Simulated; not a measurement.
# Mn2O8S2, a composed functional: a self-consistent calculation at fixed positions

Program: an electronic-structure code (development build), plane waves with its own PAW datasets. The cell is a known structure type with other elements put in, at an estimated volume. It was generated, and needn't be a real material.

## Input

Lengths are in Å, energies in eV and positions fractional. Keys for the starting density, mixing and convergence are left out.

```yaml
crystal:
  lattice:
    - [2.63950524, 4.01532542, 0.0]
    - [2.63950524, -4.01532542, 0.0]
    - [0.0, 0.0, -6.49047075]
  atoms:
    - { symbol: Mn, position: [0.0, 0.0, 0.0] }
    - { symbol: Mn, position: [0.0, 0.0, 0.5] }
    - { symbol: O, position: [0.25, 0.75, 0.98] }
    - { symbol: O, position: [0.75, 0.25, 0.48] }
    - { symbol: O, position: [0.75, 0.25, 0.02] }
    - { symbol: O, position: [0.25, 0.75, 0.52] }
    - { symbol: S, position: [0.35, 0.65, 0.75] }
    - { symbol: S, position: [0.65, 0.35, 0.25] }
    - { symbol: O, position: [0.722, 0.778, 0.75] }
    - { symbol: O, position: [0.278, 0.222, 0.25] }
    - { symbol: O, position: [0.778, 0.722, 0.25] }
    - { symbol: O, position: [0.222, 0.278, 0.75] }
kpoints:
  mp_grid: { grid: [4, 4, 3], shift: [0.0, 0.0, 0.5] }
magnetization:
  spin_polarized: false
scf:
  occupations: { method: gaussian, width: 0.0117 }
  lower_state_search: "off"
hamiltonian:
  pseudopotentials: { kind: paw }
  xc: { exchange: b88, correlation: lda }
basis:
  ecutwfc: 420
```

## Result

- Free energy: -14309.0679 eV per cell, -1192.4223 eV per atom (its zero depends on the PAW datasets)
- Energy extrapolated to zero smearing: -14309.0668 eV per cell
- Valence electrons: 90
- k-points at the start of the run: 14
- Spin: not polarised

Electrons near each atom are the smooth valence density's integral over a sphere (radii in Å: Mn 1.40, O 0.95, S 1.32). The spheres may overlap, only waves up to 11 Å⁻¹ are summed, and the values aren't ionic charges.

| Atom | Electrons |
|---|---|
| Mn 1 | 14.63 |
| Mn 2 | 14.63 |
| O 3 | 5.67 |
| O 4 | 5.67 |
| O 5 | 5.67 |
| O 6 | 5.67 |
| S 7 | 7.11 |
| S 8 | 7.11 |
| O 9 | 5.77 |
| O 10 | 5.77 |
| O 11 | 5.77 |
| O 12 | 5.77 |

Long-wave Fourier components of the smooth valence density, as its integral over the cell times exp(-iG·r), in electrons:

| h k l | d, Å | Re | Im |
|---|---|---|---|
| 0 1 0 | 4.411 | 20.3 | 0.00 |
| 1 0 0 | 4.411 | 20.3 | 0.00 |
| 1 -1 0 | 4.015 | 20.3 | 0.00 |
| 0 1 1 | 3.648 | -7.24 | 0.00 |
| 0 1 -1 | 3.648 | 7.24 | 0.00 |
| 1 0 1 | 3.648 | 7.24 | 0.00 |
| 1 0 -1 | 3.648 | -7.24 | 0.00 |
| 1 -1 1 | 3.415 | -11.6 | 0.00 |
| 1 -1 -1 | 3.415 | 11.6 | 0.00 |
| 0 0 2 | 3.245 | 16.0 | 0.00 |
| 1 1 0 | 2.639 | 22.3 | 0.00 |
| 0 1 2 | 2.614 | 21.1 | 0.00 |
| 0 1 -2 | 2.614 | 21.1 | 0.00 |
| 1 0 2 | 2.614 | 21.1 | 0.00 |

This state isn't known to be the ground state.
